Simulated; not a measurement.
# Ba2Fe4S5Nb, revPBE: a self-consistent calculation at fixed positions

Program: an electronic-structure code (development build), plane waves with its own PAW datasets. The cell is a crystal's, with a point defect. It was generated, and needn't be a real material.

## Input

Lengths are in Å, energies in eV and positions fractional. Keys for the starting density, mixing and convergence are left out.

```yaml
crystal:
  lattice:
    - [4.362504, 5.542628, 0.001232]
    - [4.329494, -5.516785, -0.004319]
    - [0.001858, -0.002615, -5.16489]
  atoms:
    - { symbol: Ba, position: [0.689769, 0.323671, 0.755019] }
    - { symbol: Ba, position: [0.320876, 0.683206, 0.247602] }
    - { symbol: Fe, position: [0.843696, 0.842692, 0.993315] }
    - { symbol: Fe, position: [0.161847, 0.157357, 0.495552] }
    - { symbol: Fe, position: [0.146664, 0.150856, 0.005807] }
    - { symbol: Fe, position: [0.848107, 0.851158, 0.495853] }
    - { symbol: S, position: [0.586425, 0.833502, 0.747721] }
    - { symbol: Nb, position: [0.420029, 0.165653, 0.245585] }
    - { symbol: S, position: [0.830344, 0.582657, 0.245587] }
    - { symbol: S, position: [0.170354, 0.411242, 0.75007] }
    - { symbol: S, position: [0.112904, 0.885603, 0.744074] }
    - { symbol: S, position: [0.883824, 0.113275, 0.246279] }
kpoints:
  mp_grid: { grid: [3, 3, 4], shift: [0.5, 0.0, 0.5] }
magnetization:
  spin_polarized: false
scf:
  occupations: { method: fermi_dirac, width: 0.0299 }
  lower_state_search: "off"
hamiltonian:
  pseudopotentials: { kind: paw }
  xc: revpbe
basis:
  ecutwfc: 420
```

## Result

- Free energy: -38934.2795 eV per cell, -3244.5233 eV per atom (its zero depends on the PAW datasets)
- Energy extrapolated to zero smearing: -38934.2652 eV per cell
- Valence electrons: 127
- k-points at the start of the run: 18
- Spin: not polarised

Electrons near each atom are the smooth valence density's integral over a sphere (radii in Å: Ba 1.40, Fe 1.40, S 1.32, Nb 1.40). The spheres may overlap, only waves up to 11 Å⁻¹ are summed, and the values aren't ionic charges.

| Atom | Electrons |
|---|---|
| Ba 1 | 7.39 |
| Ba 2 | 7.36 |
| Fe 3 | 16.20 |
| Fe 4 | 16.35 |
| Fe 5 | 16.36 |
| Fe 6 | 16.19 |
| S 7 | 5.44 |
| Nb 8 | 11.57 |
| S 9 | 5.42 |
| S 10 | 5.45 |
| S 11 | 5.59 |
| S 12 | 5.63 |

Long-wave Fourier components of the smooth valence density, as its integral over the cell times exp(-iG·r), in electrons:

| h k l | d, Å | Re | Im |
|---|---|---|---|
| 1 0 0 | 6.854 | 25.8 | -2.58 |
| 0 1 0 | 6.814 | 34.3 | -5.37 |
| 1 -1 0 | 5.530 | 49.7 | -5.47 |
| 0 0 1 | 5.165 | 0.58 | -6.26 |
| 1 1 0 | 4.346 | -18.5 | 2.16 |
| 1 0 -1 | 4.125 | 5.65 | -3.30 |
| 1 0 1 | 4.125 | -4.67 | 5.53 |
| 0 1 1 | 4.119 | -3.73 | -2.81 |
| 0 1 -1 | 4.114 | 3.15 | 3.34 |
| 1 -1 -1 | 3.776 | 4.77 | 0.54 |
| 1 -1 1 | 3.773 | -5.10 | -0.24 |
| 2 0 0 | 3.427 | -20.5 | 4.48 |
| 0 2 0 | 3.407 | -23.9 | -3.51 |
| 2 -1 0 | 3.401 | 32.2 | 3.58 |

This state isn't known to be the ground state.
